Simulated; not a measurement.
# Cu6S6, r2SCAN: a self-consistent calculation at fixed positions

Program: an electronic-structure code (development build), plane waves with its own PAW datasets. The cell matches entry 1010920 of the Crystallography Open Database, at 1.048 times its volume per atom.

## Input

Lengths are in Å, energies in eV and positions fractional. Keys for the starting density, mixing and convergence are left out.

```yaml
crystal:
  lattice:
    - [3.86139398, 0.0, 0.0]
    - [-1.93069699, 3.34406672, 0.0]
    - [0.0, 0.0, 16.68665558]
  atoms:
    - { symbol: Cu, position: [0.3333, 0.6667, 0.75] }
    - { symbol: Cu, position: [0.6666, 0.3333, 0.25] }
    - { symbol: Cu, position: [0.3333, 0.6667, 0.093] }
    - { symbol: Cu, position: [0.6666, 0.3333, 0.593] }
    - { symbol: Cu, position: [0.3333, 0.6667, 0.407] }
    - { symbol: Cu, position: [0.6667, 0.3334, 0.907] }
    - { symbol: S, position: [0.0, 0.0, 0.126] }
    - { symbol: S, position: [0.0, 0.0, 0.626] }
    - { symbol: S, position: [0.0, 0.0, 0.374] }
    - { symbol: S, position: [0.0, 0.0, 0.874] }
    - { symbol: S, position: [0.0, 0.0, 0.0] }
    - { symbol: S, position: [0.0, 0.0, 0.5] }
kpoints:
  mp_grid: { grid: [5, 5, 1], shift: [0.0, 0.0, 0.5] }
magnetization:
  spin_polarized: false
scf:
  occupations: { method: fermi_dirac }
  lower_state_search: "off"
hamiltonian:
  pseudopotentials: { kind: paw }
  xc: r2scan
basis:
  ecutwfc: 500
```

## Result

- Free energy: -45216.8641 eV per cell, -3768.0720 eV per atom (its zero depends on the PAW datasets)
- Energy extrapolated to zero smearing: -45216.7978 eV per cell
- Valence electrons: 150
- k-points at the start of the run: 13
- Spin: not polarised

Electrons near each atom are the smooth valence density's integral over a sphere (radii in Å: Cu 1.40, S 1.32). The spheres may overlap, only waves up to 11 Å⁻¹ are summed, and the values aren't ionic charges.

| Atom | Electrons |
|---|---|
| Cu 1 | 17.89 |
| Cu 2 | 17.89 |
| Cu 3 | 18.64 |
| Cu 4 | 18.64 |
| Cu 5 | 18.64 |
| Cu 6 | 18.64 |
| S 7 | 5.59 |
| S 8 | 5.59 |
| S 9 | 5.59 |
| S 10 | 5.59 |
| S 11 | 5.65 |
| S 12 | 5.65 |

Long-wave Fourier components of the smooth valence density, as its integral over the cell times exp(-iG·r), in electrons:

| h k l | d, Å | Re | Im |
|---|---|---|---|
| 0 0 2 | 8.343 | 2.53 | 0.00 |
| 0 0 4 | 4.172 | -20.5 | 0.00 |
| 0 1 0 | 3.344 | -27.4 | 0.00 |
| 1 0 0 | 3.344 | -27.4 | -0.01 |
| 1 -1 0 | 3.344 | -27.4 | -0.01 |
| 0 1 1 | 3.279 | 2.73 | 0.00 |
| 0 1 -1 | 3.279 | -2.74 | 0.01 |
| 1 0 1 | 3.279 | -2.73 | 0.01 |
| 1 0 -1 | 3.279 | 2.74 | 0.00 |
| 1 -1 1 | 3.279 | 2.74 | 0.00 |
| 1 -1 -1 | 3.279 | -2.74 | 0.00 |
| 0 1 2 | 3.104 | 8.48 | -0.01 |
| 0 1 -2 | 3.104 | 8.48 | 0.01 |
| 1 0 2 | 3.104 | 8.48 | 0.01 |

This state isn't known to be the ground state.
